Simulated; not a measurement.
# B2O5Li2Cd2, a composed functional: a self-consistent calculation at fixed positions

Program: an electronic-structure code (development build), plane waves with its own PAW datasets. The cell is a crystal's, with a point defect. It was generated, and needn't be a real material.

## Input

Lengths are in Å, energies in eV and positions fractional. Keys for the starting density, mixing and convergence are left out.

```yaml
crystal:
  lattice:
    - [1.957283, 4.167154, 2.66683]
    - [6.130539, -0.015821, -0.056889]
    - [0.015434, 0.083853, -5.292885]
  atoms:
    - { symbol: B, position: [0.201039, 0.7321, 0.928262] }
    - { symbol: B, position: [0.79645, 0.268093, 0.071101] }
    - { symbol: O, position: [0.627929, 0.178634, 0.138047] }
    - { symbol: O, position: [0.2858, 0.697372, 0.234249] }
    - { symbol: O, position: [0.732215, 0.305363, 0.777951] }
    - { symbol: Li, position: [0.432407, 0.335647, 0.371935] }
    - { symbol: Li, position: [0.551628, 0.668534, 0.625885] }
    - { symbol: Cd, position: [0.159735, 0.230542, 0.751874] }
    - { symbol: Cd, position: [0.836534, 0.763248, 0.24066] }
    - { symbol: O, position: [0.040959, 0.323813, 0.298276] }
    - { symbol: O, position: [0.962581, 0.68018, 0.706642] }
kpoints:
  mp_grid: { grid: [4, 3, 4], shift: [0.0, 0.5, 0.0] }
magnetization:
  spin_polarized: false
scf:
  occupations: { method: gaussian, width: 0.0913 }
  lower_state_search: "off"
hamiltonian:
  pseudopotentials: { kind: paw }
  xc: { exchange: { slater: 0.39, b88: 0.61 }, correlation: pbesol }
basis:
  ecutwfc: 420
```

## Result

- Free energy: -19926.6076 eV per cell, -1811.5098 eV per atom (its zero depends on the PAW datasets)
- Energy extrapolated to zero smearing: -19926.6076 eV per cell
- Valence electrons: 82
- k-points at the start of the run: 26
- Spin: not polarised

Electrons near each atom are the smooth valence density's integral over a sphere (radii in Å: B 1.15, O 0.95, Li 1.40, Cd 1.40). The spheres may overlap, only waves up to 11 Å⁻¹ are summed, and the values aren't ionic charges.

| Atom | Electrons |
|---|---|
| B 1 | 3.90 |
| B 2 | 4.96 |
| O 3 | 5.83 |
| O 4 | 5.76 |
| O 5 | 5.81 |
| Li 6 | 3.58 |
| Li 7 | 3.45 |
| Cd 8 | 18.71 |
| Cd 9 | 18.66 |
| O 10 | 5.78 |
| O 11 | 5.78 |

Long-wave Fourier components of the smooth valence density, as its integral over the cell times exp(-iG·r), in electrons:

| h k l | d, Å | Re | Im |
|---|---|---|---|
| 0 1 0 | 5.562 | -5.52 | -4.79 |
| 0 0 1 | 4.496 | 3.38 | -4.02 |
| 1 0 -1 | 4.469 | -19.2 | -0.06 |
| 1 1 0 | 4.354 | -16.0 | 3.57 |
| 1 0 0 | 4.214 | 18.5 | 3.71 |
| 0 1 1 | 3.975 | 27.7 | -3.37 |
| 1 1 -1 | 3.922 | -13.5 | 3.96 |
| 1 -1 -1 | 3.166 | -5.50 | -4.75 |
| 0 1 -1 | 3.158 | -18.3 | -1.32 |
| 1 2 0 | 2.964 | -20.0 | -0.02 |
| 1 -1 0 | 2.834 | 10.5 | -1.01 |
| 0 2 0 | 2.781 | -43.4 | -3.95 |
| 1 1 1 | 2.678 | 19.6 | 2.19 |
| 0 2 1 | 2.656 | 3.57 | 0.15 |

This state isn't known to be the ground state.
